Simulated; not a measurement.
# C3P, r2SCAN: a self-consistent calculation at fixed positions

Program: an electronic-structure code (development build), plane waves with its own PAW datasets. The cell is a crystal's, with a point defect. It was generated, and needn't be a real material.

## Input

Lengths are in Å, energies in eV and positions fractional. Keys for the starting density, mixing and convergence are left out.

```yaml
crystal:
  lattice:
    - [1.368995, 2.478887, 0.046251]
    - [-1.337803, 2.460878, 0.038191]
    - [0.013162, 0.079613, 4.774685]
  atoms:
    - { symbol: C, position: [0.369955, 0.339017, 0.056391] }
    - { symbol: P, position: [0.685714, 0.596011, 0.582516] }
    - { symbol: C, position: [0.346329, 0.311738, 0.406982] }
    - { symbol: C, position: [0.611037, 0.70931, 0.940286] }
kpoints:
  mp_grid: { grid: [7, 7, 4], shift: [0.5, 0.0, 0.5] }
magnetization:
  spin_polarized: false
scf:
  occupations: { method: fermi_dirac }
  lower_state_search: "off"
hamiltonian:
  pseudopotentials: { kind: paw }
  xc: r2scan
basis:
  ecutwfc: 500
```

## Result

- Free energy: -1509.7548 eV per cell, -377.4387 eV per atom (its zero depends on the PAW datasets)
- Energy extrapolated to zero smearing: -1509.7381 eV per cell
- Valence electrons: 17
- k-points at the start of the run: 98
- Spin: not polarised

Electrons near each atom are the smooth valence density's integral over a sphere (radii in Å: C 1.06, P 1.39). The spheres may overlap, only waves up to 11 Å⁻¹ are summed, and the values aren't ionic charges.

| Atom | Electrons |
|---|---|
| C 1 | 4.03 |
| P 2 | 6.35 |
| C 3 | 4.40 |
| C 4 | 4.23 |

Long-wave Fourier components of the smooth valence density, as its integral over the cell times exp(-iG·r), in electrons:

| h k l | d, Å | Re | Im |
|---|---|---|---|
| 0 0 1 | 4.773 | 0.38 | -0.07 |
| 1 1 0 | 2.469 | -2.48 | 0.59 |
| 1 0 0 | 2.386 | -3.75 | -0.73 |
| 0 0 2 | 2.386 | 3.73 | 1.02 |
| 0 1 0 | 2.361 | -2.66 | -0.86 |
| 1 1 1 | 2.224 | 1.99 | -0.17 |
| 1 1 -1 | 2.163 | -2.11 | -0.83 |
| 1 0 1 | 2.153 | -2.56 | 0.76 |
| 0 1 1 | 2.126 | -1.98 | 1.29 |
| 1 0 -1 | 2.117 | 0.64 | 0.23 |
| 0 1 -1 | 2.106 | 1.56 | 0.83 |
| 1 1 2 | 1.745 | -0.31 | -0.14 |
| 1 0 2 | 1.705 | -1.14 | -0.93 |
| 0 1 2 | 1.688 | -0.89 | -0.52 |

This state isn't known to be the ground state.
